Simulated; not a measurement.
# InSn2Br6Na, a composed functional: a self-consistent calculation at fixed positions

Program: an electronic-structure code (development build), plane waves with its own PAW datasets. The cell is a known structure type with other elements put in, at an estimated volume. It was generated, and needn't be a real material.

## Input

Lengths are in Å, energies in eV and positions fractional. Keys for the starting density, mixing and convergence are left out.

```yaml
crystal:
  lattice:
    - [0.0, 5.138272, 5.138272]
    - [5.138272, 0.0, 5.138272]
    - [5.138272, 5.138272, 0.0]
  atoms:
    - { symbol: In, position: [0.5, 0.5, 0.5] }
    - { symbol: Sn, position: [0.25, 0.25, 0.25] }
    - { symbol: Sn, position: [0.75, 0.75, 0.75] }
    - { symbol: Br, position: [0.73859, 0.26141, 0.26141] }
    - { symbol: Br, position: [0.26141, 0.73859, 0.26141] }
    - { symbol: Br, position: [0.26141, 0.73859, 0.73859] }
    - { symbol: Br, position: [0.73859, 0.26141, 0.73859] }
    - { symbol: Br, position: [0.26141, 0.26141, 0.73859] }
    - { symbol: Br, position: [0.73859, 0.73859, 0.26141] }
    - { symbol: Na, position: [0.0, 0.0, 0.0] }
kpoints:
  mp_grid: { grid: [2, 2, 2], shift: [0, 0, 0] }
magnetization:
  spin_polarized: false
scf:
  occupations: { method: fermi_dirac }
hamiltonian:
  pseudopotentials: { kind: paw }
  xc: { exchange: pbesol, correlation: pbesol, exx: { coeff: 0.358 } }
basis:
  ecutwfc: 420
```

## Result

The hybrid ran on the mesh above. Its free energy and density were then corrected to a 3×3×3 mesh, by adding the change that a PBEsol run showed between the two meshes.

- Free energy: -35561.2983 eV per cell, -3556.1298 eV per atom (its zero depends on the PAW datasets)
- Valence electrons: 92
- k-points at the start of the run: 3
- Spin: not polarised

Electrons near each atom are the smooth valence density's integral over a sphere (radii in Å: In 1.40, Sn 1.40, Br 1.40, Na 1.40). The spheres may overlap, only waves up to 11 Å⁻¹ are summed, and the values aren't ionic charges.

| Atom | Electrons |
|---|---|
| In 1 | 11.88 |
| Sn 2 | 11.80 |
| Sn 3 | 11.80 |
| Br 4 | 6.20 |
| Br 5 | 6.20 |
| Br 6 | 6.20 |
| Br 7 | 6.20 |
| Br 8 | 6.20 |
| Br 9 | 6.20 |
| Na 10 | 8.47 |

Long-wave Fourier components of the smooth valence density, as its integral over the cell times exp(-iG·r), in electrons:

| h k l | d, Å | Re | Im |
|---|---|---|---|
| 0 0 1 | 5.933 | -5.25 | 0.00 |
| 0 1 0 | 5.933 | -5.25 | 0.00 |
| 1 0 0 | 5.933 | -5.25 | 0.00 |
| 1 1 1 | 5.933 | -5.25 | 0.00 |
| 0 1 1 | 5.138 | 6.48 | 0.00 |
| 1 0 1 | 5.138 | 6.48 | 0.00 |
| 1 1 0 | 5.138 | 6.48 | 0.00 |
| 1 2 1 | 3.633 | 26.6 | 0.00 |
| 2 1 1 | 3.633 | 26.6 | 0.00 |
| 0 1 -1 | 3.633 | 26.6 | 0.00 |
| 1 0 -1 | 3.633 | 26.6 | 0.00 |
| 1 1 2 | 3.633 | 26.6 | 0.00 |
| 1 -1 0 | 3.633 | 26.6 | 0.00 |
| 0 1 2 | 3.099 | -0.54 | 0.00 |

This state isn't known to be the ground state.
